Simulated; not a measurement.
# FeO, a composed functional: a self-consistent calculation at fixed positions

Program: an electronic-structure code (development build), plane waves with its own PAW datasets. The cell is a known structure type with other elements put in, at an estimated volume. It was generated, and needn't be a real material.

## Input

Lengths are in Å, energies in eV and positions fractional. Keys for the starting density, mixing and convergence are left out.

```yaml
crystal:
  lattice:
    - [0.0, 1.980679, 1.980679]
    - [1.980679, 0.0, 1.980679]
    - [1.980679, 1.980679, 0.0]
  atoms:
    - { symbol: Fe, position: [0.0, 0.0, 0.0], spin: 4.0 }
    - { symbol: O, position: [0.5, 0.5, 0.5] }
kpoints:
  mp_grid: { grid: [5, 5, 5], shift: [0, 0, 0] }
magnetization:
  spin_polarized: true
scf:
  occupations: { method: fermi_dirac, width: 0.0809 }
hamiltonian:
  pseudopotentials: { kind: paw }
  xc: { preset: r2scan0, exx: 0.118 }
basis:
  ecutwfc: 500
```

## Result

The hybrid ran on the mesh above. Its free energy and density were then corrected to a 8×8×8 mesh, by adding the change that an r2SCAN run showed between the two meshes.

- Free energy: -5052.5834 eV per cell, -2526.2917 eV per atom (its zero depends on the PAW datasets)
- Valence electrons: 22
- Spin: collinear
- Total spin moment of the cell: about 4.0 μB

Electrons near each atom are the smooth valence density's integral over a sphere (radii in Å: Fe 1.40, O 0.95). The spheres may overlap, only waves up to 11 Å⁻¹ are summed, and the values aren't ionic charges. The spin moments are the program's own, from other spheres that don't overlap.

| Atom | Electrons | Spin moment, μB |
|---|---|---|
| Fe 1 | 16.58 | 3.42 |
| O 2 | 6.00 | 0.33 |

Long-wave Fourier components of the smooth valence density, as its integral over the cell times exp(-iG·r), in electrons:

| h k l | d, Å | Re | Im |
|---|---|---|---|
| 0 1 0 | 2.287 | 5.93 | 0.00 |
| 1 0 0 | 2.287 | 5.93 | 0.00 |
| 0 0 1 | 2.287 | 5.82 | 0.00 |
| 1 1 1 | 2.287 | 5.93 | 0.00 |
| 1 1 0 | 1.981 | 11.5 | 0.00 |
| 0 1 1 | 1.981 | 11.5 | 0.00 |
| 1 0 1 | 1.981 | 11.5 | 0.00 |
| 0 1 -1 | 1.401 | 6.86 | 0.00 |
| 1 0 -1 | 1.401 | 6.86 | 0.00 |
| 1 -1 0 | 1.401 | 7.08 | 0.00 |
| 1 2 1 | 1.401 | 7.08 | 0.00 |
| 2 1 1 | 1.401 | 7.08 | 0.00 |
| 1 1 2 | 1.401 | 6.86 | 0.00 |
| 0 2 1 | 1.194 | 3.12 | 0.00 |

This state isn't known to be the ground state. A hybrid can settle in a wrong state on a partly filled d or f shell, so these values are doubtful.
